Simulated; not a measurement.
# Sr2Na2Sb, r2SCAN: a self-consistent calculation at fixed positions

Program: an electronic-structure code (development build), plane waves with its own PAW datasets. The cell is a crystal's, with a point defect. It was generated, and needn't be a real material.

## Input

Lengths are in Å, energies in eV and positions fractional. Keys for the starting density, mixing and convergence are left out.

```yaml
crystal:
  lattice:
    - [5.036856, 0.101698, -0.019247]
    - [0.101698, 4.945015, -0.051529]
    - [-0.031603, -0.084607, 8.330488]
  atoms:
    - { symbol: Sr, position: [0.012396, 0.026575, 0.006116] }
    - { symbol: Sr, position: [0.506373, 0.497459, 0.015978] }
    - { symbol: Na, position: [0.466578, 0.957948, 0.66409] }
    - { symbol: Na, position: [0.003457, 0.51553, 0.393286] }
    - { symbol: Sb, position: [0.452536, 0.003696, 0.263599] }
kpoints:
  mp_grid: { grid: [4, 4, 2], shift: [0.5, 0.0, 0.5] }
magnetization:
  spin_polarized: false
scf:
  occupations: { method: fermi_dirac, width: 0.099 }
  lower_state_search: "off"
hamiltonian:
  pseudopotentials: { kind: paw }
  xc: r2scan
basis:
  ecutwfc: 500
```

## Result

- Free energy: -16587.6368 eV per cell, -3317.5274 eV per atom (its zero depends on the PAW datasets)
- Energy extrapolated to zero smearing: -16587.5819 eV per cell
- Valence electrons: 53
- k-points at the start of the run: 16
- Spin: not polarised

Electrons near each atom are the smooth valence density's integral over a sphere (radii in Å: Sr 1.40, Na 1.40, Sb 1.40). The spheres may overlap, only waves up to 11 Å⁻¹ are summed, and the values aren't ionic charges.

| Atom | Electrons |
|---|---|
| Sr 1 | 8.07 |
| Sr 2 | 8.07 |
| Na 3 | 8.22 |
| Na 4 | 8.13 |
| Sb 5 | 13.19 |

Long-wave Fourier components of the smooth valence density, as its integral over the cell times exp(-iG·r), in electrons:

| h k l | d, Å | Re | Im |
|---|---|---|---|
| 0 0 1 | 8.329 | 5.28 | -13.1 |
| 1 0 0 | 5.034 | -11.7 | -5.74 |
| 0 1 0 | 4.941 | 11.9 | 1.23 |
| 1 0 -1 | 4.321 | 1.02 | 0.49 |
| 1 0 1 | 4.295 | -3.27 | 1.37 |
| 0 1 -1 | 4.288 | 2.60 | -2.42 |
| 0 1 1 | 4.212 | -0.48 | -2.85 |
| 0 0 2 | 4.165 | -0.67 | 0.91 |
| 1 1 0 | 3.600 | -12.4 | -6.60 |
| 1 -1 0 | 3.457 | -12.9 | -3.10 |
| 1 1 -1 | 3.329 | 18.7 | -7.61 |
| 1 1 1 | 3.281 | 19.6 | 7.19 |
| 1 0 -2 | 3.220 | 14.2 | -8.45 |
| 0 1 -2 | 3.217 | -14.7 | 8.85 |

This state isn't known to be the ground state.
